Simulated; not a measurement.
# Ta2O5, r2SCAN with spin-orbit coupling: a self-consistent calculation at fixed positions

Program: an electronic-structure code (development build), plane waves with its own PAW datasets. The cell is strained, with displaced atoms. It was generated, and needn't be a real material.

## Input

Lengths are in Å, energies in eV and positions fractional. Keys for the starting density, mixing and convergence are left out.

```yaml
crystal:
  lattice:
    - [2.63639234, 2.38083577, 0.00171213]
    - [2.63541647, -2.37975064, 0.0011036]
    - [1.84153128, -0.00034042, -5.59304461]
  atoms:
    - { symbol: Ta, position: [0.21206188, 0.21673273, 0.72919042] }
    - { symbol: Ta, position: [0.78561917, 0.78355185, 0.26968238] }
    - { symbol: O, position: [0.35528135, 0.02409007, 0.06552158] }
    - { symbol: O, position: [0.97706056, 0.64470366, 0.93600525] }
    - { symbol: O, position: [0.77416027, 0.40810739, 0.67627965] }
    - { symbol: O, position: [0.59110417, 0.22520756, 0.32431326] }
    - { symbol: O, position: [0.20521124, 0.79548052, 0.50080216] }
kpoints:
  mp_grid: { grid: [5, 5, 3], shift: [0.0, 0.0, 0.5] }
magnetization:
  noncollinear: true
  spin_orbit: true
scf:
  occupations: { method: cold, width: 0.0214 }
hamiltonian:
  pseudopotentials: { kind: paw_fr }
  xc: r2scan
total_charge: -1
basis:
  ecutwfc: 500
```

## Result

- Free energy: -22670.2867 eV per cell, -3238.6124 eV per atom (its zero depends on the PAW datasets)
- Energy extrapolated to zero smearing: -22670.2867 eV per cell
- Valence electrons: 57
- k-points at the start of the run: 38
- Spin: spinor wavefunctions, with every site's spin moment under 0.01 μB

Electrons near each atom are the smooth valence density's integral over a sphere (radii in Å: Ta 1.40, O 0.95). The spheres may overlap, only waves up to 11 Å⁻¹ are summed, and the values aren't ionic charges.

| Atom | Electrons |
|---|---|
| Ta 1 | 12.15 |
| Ta 2 | 12.10 |
| O 3 | 5.82 |
| O 4 | 5.82 |
| O 5 | 6.07 |
| O 6 | 6.05 |
| O 7 | 5.88 |

Long-wave Fourier components of the smooth valence density, as its integral over the cell times exp(-iG·r), in electrons:

| h k l | d, Å | Re | Im |
|---|---|---|---|
| 0 0 1 | 5.594 | -2.76 | -0.02 |
| 1 0 0 | 3.451 | 3.26 | -0.34 |
| 0 1 0 | 3.450 | 3.00 | 0.30 |
| 1 0 1 | 3.268 | 11.4 | 5.91 |
| 0 1 1 | 3.267 | 11.4 | -5.73 |
| 0 0 2 | 2.797 | -6.33 | -0.17 |
| 1 0 -1 | 2.690 | -6.54 | -7.87 |
| 0 1 -1 | 2.689 | -6.63 | 7.89 |
| 1 1 1 | 2.610 | -0.78 | 0.17 |
| 1 1 0 | 2.504 | -7.73 | -0.04 |
| 1 0 2 | 2.445 | -2.40 | -7.76 |
| 0 1 2 | 2.445 | -2.17 | 7.64 |
| 1 -1 0 | 2.380 | -2.33 | -14.2 |
| 1 1 2 | 2.247 | -3.75 | 0.13 |

This state isn't known to be the ground state.
